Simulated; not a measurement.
# Rh4, PBE: a self-consistent calculation at fixed positions

Program: an electronic-structure code (development build), plane waves with its own PAW datasets. The cell is strained, with displaced atoms. It was generated, and needn't be a real material.

## Input

Lengths are in Å, energies in eV and positions fractional. Keys for the starting density, mixing and convergence are left out.

```yaml
crystal:
  lattice:
    - [-1.917557, 0.001503, 1.917903]
    - [1.922637, -3.842859, 1.919977]
    - [1.90964, 3.832869, 1.912993]
  atoms:
    - { symbol: Rh, position: [0.975853, 0.980173, 0.990599] }
    - { symbol: Rh, position: [0.009373, 0.508875, 0.465428] }
    - { symbol: Rh, position: [0.538165, 0.02933, 0.493736] }
    - { symbol: Rh, position: [0.538935, 0.445519, 0.994592] }
kpoints:
  mp_grid: { grid: [7, 4, 4], shift: [0.5, 0.0, 0.5] }
magnetization:
  spin_polarized: false
scf:
  occupations: { method: fermi_dirac }
  lower_state_search: "off"
hamiltonian:
  pseudopotentials: { kind: paw }
  xc: pbe
basis:
  ecutwfc: 420
```

## Result

- Free energy: -25610.9999 eV per cell, -6402.7500 eV per atom (its zero depends on the PAW datasets)
- Energy extrapolated to zero smearing: -25610.8959 eV per cell
- Valence electrons: 68
- k-points at the start of the run: 56
- Spin: not polarised

Electrons near each atom are the smooth valence density's integral over a sphere (radii in Å: Rh 1.40). The spheres may overlap, only waves up to 11 Å⁻¹ are summed, and the values aren't ionic charges.

| Atom | Electrons |
|---|---|
| Rh 1 | 16.42 |
| Rh 2 | 16.42 |
| Rh 3 | 16.41 |
| Rh 4 | 16.49 |

Long-wave Fourier components of the smooth valence density, as its integral over the cell times exp(-iG·r), in electrons:

| h k l | d, Å | Re | Im |
|---|---|---|---|
| 0 1 0 | 4.435 | 0.48 | -4.60 |
| 0 0 1 | 4.420 | 0.29 | -2.19 |
| 0 1 -1 | 3.838 | 0.43 | -3.62 |
| 1 0 0 | 2.712 | 0.44 | 5.58 |
| 0 1 1 | 2.710 | 0.49 | 1.17 |
| 0 2 -1 | 2.317 | -0.71 | 12.4 |
| 1 -1 0 | 2.314 | -1.36 | -3.81 |
| 1 1 0 | 2.313 | 0.43 | 7.29 |
| 1 0 1 | 2.312 | -0.07 | 0.48 |
| 1 0 -1 | 2.311 | 0.28 | 2.99 |
| 0 1 -2 | 2.310 | 1.00 | -0.46 |
| 0 2 0 | 2.218 | 28.2 | 3.13 |
| 1 -1 1 | 2.216 | 29.4 | -1.86 |
| 1 1 -1 | 2.214 | 29.2 | -3.79 |

This state isn't known to be the ground state.
